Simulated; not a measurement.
# CuKEu2O2, LDA +U: a self-consistent calculation at fixed positions

Program: an electronic-structure code (development build), plane waves with its own PAW datasets. The cell is a known structure type with other elements put in, at an estimated volume. It was generated, and needn't be a real material.

## Input

Lengths are in Å, energies in eV and positions fractional. Keys for the starting density, mixing and convergence are left out.

```yaml
crystal:
  lattice:
    - [0.0, 4.582914, 0.0]
    - [4.582914, 0.0, 0.0]
    - [2.291457, 2.291457, -5.767566]
  atoms:
    - { symbol: Cu, position: [0.0, 0.0, 0.0] }
    - { symbol: K, position: [0.581, 0.581, 0.838] }
    - { symbol: Eu, position: [0.266, 0.766, 0.468] }
    - { symbol: Eu, position: [0.766, 0.266, 0.468] }
    - { symbol: O, position: [0.833, 0.833, 0.334] }
    - { symbol: O, position: [0.159, 0.159, 0.682] }
kpoints:
  mp_grid: { grid: [4, 4, 3], shift: [0.5, 0.5, 0.0] }
magnetization:
  spin_polarized: false
scf:
  occupations: { method: methfessel_paxton, width: 0.1213 }
hamiltonian:
  pseudopotentials: { kind: paw }
  xc: lda
  hubbard:
    projectors: all-electron-ortho-atomic
    sites: [{ species: Cu, l: d, u_eff: 2.99 }]
total_charge: -1
basis:
  ecutwfc: 420
```

## Result

- Free energy: -26271.1700 eV per cell, -4378.5283 eV per atom (its zero depends on the PAW datasets)
- Energy extrapolated to zero smearing: -26271.1461 eV per cell
- Valence electrons: 75
- k-points at the start of the run: 16
- Spin: not polarised

Electrons near each atom are the smooth valence density's integral over a sphere (radii in Å: Cu 1.40, K 1.40, Eu 1.40, O 0.95). The spheres may overlap, only waves up to 11 Å⁻¹ are summed, and the values aren't ionic charges.

| Atom | Electrons |
|---|---|
| Cu 1 | 18.95 |
| K 2 | 7.99 |
| Eu 3 | 15.07 |
| Eu 4 | 15.07 |
| O 5 | 5.66 |
| O 6 | 5.61 |

Eigenvalues of the Hubbard occupation matrices (for one spin):

- Cu 1 3d: 0.89 0.99 0.99 0.99 1.00

Long-wave Fourier components of the smooth valence density, as its integral over the cell times exp(-iG·r), in electrons:

| h k l | d, Å | Re | Im |
|---|---|---|---|
| 0 0 1 | 5.768 | -11.5 | 0.78 |
| 0 1 0 | 4.259 | 16.3 | 3.22 |
| 0 1 1 | 4.259 | 16.3 | -3.22 |
| 1 0 0 | 4.259 | 16.3 | 3.22 |
| 1 0 1 | 4.259 | 16.3 | -3.22 |
| 1 1 1 | 3.241 | 9.04 | 0.00 |
| 1 -1 0 | 3.241 | 9.04 | 0.00 |
| 0 1 2 | 2.946 | 5.48 | -4.15 |
| 0 1 -1 | 2.946 | 5.48 | 4.15 |
| 1 0 2 | 2.946 | 5.48 | -4.15 |
| 1 0 -1 | 2.946 | 5.48 | 4.15 |
| 0 0 2 | 2.884 | 24.8 | 12.0 |
| 1 1 0 | 2.825 | 30.6 | -7.84 |
| 1 1 2 | 2.825 | 30.6 | 7.84 |

This state isn't known to be the ground state.
